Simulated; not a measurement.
# Ga3Mg3La3, r2SCAN: a self-consistent calculation at fixed positions

Program: an electronic-structure code (development build), plane waves with its own PAW datasets. The cell matches entry 7222781 of the Crystallography Open Database, at 1.015 times its volume per atom.

## Input

Lengths are in Å, energies in eV and positions fractional. Keys for the starting density, mixing and convergence are left out.

```yaml
crystal:
  lattice:
    - [7.640926, 0.0, 0.0]
    - [-3.820463, 6.617241, 0.0]
    - [0.0, 0.0, 4.619534]
  atoms:
    - { symbol: Ga, position: [0.3333, 0.6667, 0.5] }
    - { symbol: Ga, position: [0.6667, 0.3333, 0.5] }
    - { symbol: Ga, position: [0.0, 0.0, 0.0] }
    - { symbol: Mg, position: [0.2415, 0.0, 0.5] }
    - { symbol: Mg, position: [0.7585, 0.7585, 0.5] }
    - { symbol: Mg, position: [0.0, 0.2415, 0.5] }
    - { symbol: La, position: [0.57829, 0.0, 0.0] }
    - { symbol: La, position: [0.42171, 0.42171, 0.0] }
    - { symbol: La, position: [0.0, 0.57829, 0.0] }
kpoints:
  mp_grid: { grid: [3, 3, 4], shift: [0.0, 0.0, 0.5] }
magnetization:
  spin_polarized: false
scf:
  occupations: { method: fermi_dirac, width: 0.1165 }
  lower_state_search: "off"
hamiltonian:
  pseudopotentials: { kind: paw }
  xc: r2scan
basis:
  ecutwfc: 500
```

## Result

- Free energy: -35949.0544 eV per cell, -3994.3394 eV per atom (its zero depends on the PAW datasets)
- Energy extrapolated to zero smearing: -35948.9876 eV per cell
- Valence electrons: 102
- k-points at the start of the run: 8
- Spin: not polarised

Electrons near each atom are the smooth valence density's integral over a sphere (radii in Å: Ga 1.40, Mg 1.40, La 1.40). The spheres may overlap, only waves up to 11 Å⁻¹ are summed, and the values aren't ionic charges.

| Atom | Electrons |
|---|---|
| Ga 1 | 12.05 |
| Ga 2 | 12.05 |
| Ga 3 | 12.00 |
| Mg 4 | 8.90 |
| Mg 5 | 8.90 |
| Mg 6 | 8.90 |
| La 7 | 8.18 |
| La 8 | 8.18 |
| La 9 | 8.18 |

Long-wave Fourier components of the smooth valence density, as its integral over the cell times exp(-iG·r), in electrons:

| h k l | d, Å | Re | Im |
|---|---|---|---|
| 0 1 0 | 6.617 | 3.41 | 0.00 |
| 1 0 0 | 6.617 | 3.41 | 0.00 |
| 1 -1 0 | 6.617 | 3.40 | 0.00 |
| 0 0 1 | 4.620 | -15.7 | 0.00 |
| 1 1 0 | 3.821 | 17.3 | -4.84 |
| 1 -2 0 | 3.821 | 17.3 | -4.84 |
| 2 -1 0 | 3.821 | 17.3 | 4.84 |
| 0 1 1 | 3.788 | 7.66 | 0.00 |
| 0 1 -1 | 3.788 | 7.66 | 0.00 |
| 1 0 1 | 3.788 | 7.66 | 0.00 |
| 1 0 -1 | 3.788 | 7.66 | 0.00 |
| 1 -1 1 | 3.788 | 7.67 | 0.00 |
| 1 -1 -1 | 3.788 | 7.67 | 0.00 |
| 0 2 0 | 3.309 | 2.29 | 0.00 |

This state isn't known to be the ground state.
